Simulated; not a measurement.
# S2F8Na4, PBE: a self-consistent calculation at fixed positions

Program: an electronic-structure code (development build), plane waves with its own PAW datasets. The cell is a known structure type with other elements put in, then strained and with its atoms displaced. It was generated, and needn't be a real material.

## Input

Lengths are in Å, energies in eV and positions fractional. Keys for the starting density, mixing and convergence are left out.

```yaml
crystal:
  lattice:
    - [-3.170732, 0.034825, 5.293044]
    - [3.119352, -0.001111, 5.262211]
    - [3.107951, 6.259093, 0.005465]
  atoms:
    - { symbol: S, position: [0.123216, 0.132127, 0.240186] }
    - { symbol: S, position: [0.871274, 0.893102, 0.743228] }
    - { symbol: F, position: [0.304972, 0.12935, 0.109347] }
    - { symbol: F, position: [0.150541, 0.300857, 0.398483] }
    - { symbol: F, position: [0.253702, 0.802346, 0.408485] }
    - { symbol: F, position: [0.783702, 0.27016, 0.106364] }
    - { symbol: F, position: [0.685121, 0.871125, 0.89547] }
    - { symbol: F, position: [0.862996, 0.694781, 0.601453] }
    - { symbol: F, position: [0.73172, 0.214913, 0.585944] }
    - { symbol: F, position: [0.208453, 0.728524, 0.907906] }
    - { symbol: Na, position: [0.444376, 0.436865, 0.247466] }
    - { symbol: Na, position: [0.802921, 0.824259, 0.247396] }
    - { symbol: Na, position: [0.570179, 0.549554, 0.74825] }
    - { symbol: Na, position: [0.193188, 0.190291, 0.757127] }
kpoints:
  mp_grid: { grid: [4, 4, 3], shift: [0.0, 0.5, 0.0] }
magnetization:
  spin_polarized: false
scf:
  occupations: { method: fermi_dirac }
  lower_state_search: "off"
hamiltonian:
  pseudopotentials: { kind: paw }
  xc: pbe
basis:
  ecutwfc: 420
```

## Result

- Free energy: -14207.5381 eV per cell, -1014.8241 eV per atom (its zero depends on the PAW datasets)
- Energy extrapolated to zero smearing: -14207.3780 eV per cell
- Valence electrons: 104
- k-points at the start of the run: 24
- Spin: not polarised

Electrons near each atom are the smooth valence density's integral over a sphere (radii in Å: S 1.32, F 0.96, Na 1.40). The spheres may overlap, only waves up to 11 Å⁻¹ are summed, and the values aren't ionic charges.

| Atom | Electrons |
|---|---|
| S 1 | 7.08 |
| S 2 | 6.65 |
| F 3 | 6.85 |
| F 4 | 6.77 |
| F 5 | 6.76 |
| F 6 | 6.77 |
| F 7 | 6.75 |
| F 8 | 6.76 |
| F 9 | 6.80 |
| F 10 | 6.75 |
| Na 11 | 8.32 |
| Na 12 | 8.26 |
| Na 13 | 8.27 |
| Na 14 | 8.25 |

Long-wave Fourier components of the smooth valence density, as its integral over the cell times exp(-iG·r), in electrons:

| h k l | d, Å | Re | Im |
|---|---|---|---|
| 0 0 1 | 6.277 | -0.12 | -0.79 |
| 1 1 0 | 5.277 | 0.61 | 0.59 |
| 1 0 0 | 5.005 | 2.29 | 0.45 |
| 0 1 0 | 4.957 | 4.33 | -1.52 |
| 1 0 -1 | 4.957 | 3.57 | -0.74 |
| 0 1 1 | 4.933 | -4.63 | -0.81 |
| 1 1 1 | 4.052 | 2.79 | -0.94 |
| 1 1 -1 | 4.027 | -3.45 | -0.01 |
| 1 0 1 | 3.335 | -13.8 | -0.24 |
| 0 1 -1 | 3.314 | 14.0 | 0.95 |
| 1 0 -2 | 3.292 | -13.9 | -1.04 |
| 0 1 2 | 3.292 | -12.9 | 2.72 |
| 1 -1 -1 | 3.145 | -0.53 | 1.35 |
| 0 0 2 | 3.138 | -17.5 | -0.84 |

This state isn't known to be the ground state.
